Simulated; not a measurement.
# S8Os2Sc4, PBE: a self-consistent calculation at fixed positions

Program: an electronic-structure code (development build), plane waves with its own PAW datasets. The cell is a known structure type with other elements put in, at an estimated volume. It was generated, and needn't be a real material.

## Input

Lengths are in Å, energies in eV and positions fractional. Keys for the starting density, mixing and convergence are left out.

```yaml
crystal:
  lattice:
    - [0.0, 5.256127, 5.256127]
    - [5.256127, 0.0, 5.256127]
    - [5.256127, 5.256127, 0.0]
  atoms:
    - { symbol: S, position: [0.383, 0.383, 0.383] }
    - { symbol: S, position: [0.399, 0.867, 0.867] }
    - { symbol: S, position: [0.383, 0.383, 0.851] }
    - { symbol: S, position: [0.867, 0.399, 0.867] }
    - { symbol: S, position: [0.851, 0.383, 0.383] }
    - { symbol: S, position: [0.867, 0.867, 0.867] }
    - { symbol: S, position: [0.383, 0.851, 0.383] }
    - { symbol: S, position: [0.867, 0.867, 0.399] }
    - { symbol: Os, position: [0.0, 0.0, 0.0] }
    - { symbol: Os, position: [0.25, 0.25, 0.25] }
    - { symbol: Sc, position: [0.625, 0.625, 0.625] }
    - { symbol: Sc, position: [0.125, 0.625, 0.625] }
    - { symbol: Sc, position: [0.625, 0.625, 0.125] }
    - { symbol: Sc, position: [0.625, 0.125, 0.625] }
kpoints:
  mp_grid: { grid: [3, 3, 3], shift: [0.0, 0.0, 0.0] }
magnetization:
  spin_polarized: false
scf:
  occupations: { method: gaussian, width: 0.0111 }
  lower_state_search: "off"
hamiltonian:
  pseudopotentials: { kind: paw }
  xc: pbe
basis:
  ecutwfc: 420
```

## Result

- Free energy: -38542.2179 eV per cell, -2753.0156 eV per atom (its zero depends on the PAW datasets)
- Energy extrapolated to zero smearing: -38542.2170 eV per cell
- Valence electrons: 124
- k-points at the start of the run: 4
- Spin: not polarised

Electrons near each atom are the smooth valence density's integral over a sphere (radii in Å: S 1.32, Os 1.40, Sc 1.40). The spheres may overlap, only waves up to 11 Å⁻¹ are summed, and the values aren't ionic charges.

| Atom | Electrons |
|---|---|
| S 1 | 5.47 |
| S 2 | 5.47 |
| S 3 | 5.47 |
| S 4 | 5.47 |
| S 5 | 5.47 |
| S 6 | 5.47 |
| S 7 | 5.47 |
| S 8 | 5.47 |
| Os 9 | 14.63 |
| Os 10 | 14.63 |
| Sc 11 | 9.69 |
| Sc 12 | 9.69 |
| Sc 13 | 9.69 |
| Sc 14 | 9.69 |

Long-wave Fourier components of the smooth valence density, as its integral over the cell times exp(-iG·r), in electrons:

| h k l | d, Å | Re | Im |
|---|---|---|---|
| 0 0 1 | 6.069 | -1.51 | 1.51 |
| 0 1 0 | 6.069 | -1.51 | 1.51 |
| 1 0 0 | 6.069 | -1.51 | 1.51 |
| 1 1 1 | 6.069 | -1.51 | -1.51 |
| 0 1 -1 | 3.717 | 21.9 | 0.00 |
| 1 0 -1 | 3.717 | 21.9 | 0.00 |
| 1 1 2 | 3.717 | 21.9 | 0.00 |
| 1 -1 0 | 3.717 | 21.9 | 0.00 |
| 1 2 1 | 3.717 | 21.9 | 0.00 |
| 2 1 1 | 3.717 | 21.9 | 0.00 |
| 0 1 2 | 3.170 | 18.4 | 18.4 |
| 0 2 1 | 3.170 | 18.4 | 18.4 |
| 1 0 2 | 3.170 | 18.4 | 18.4 |
| 1 1 -1 | 3.170 | 18.4 | -18.4 |

This state isn't known to be the ground state.
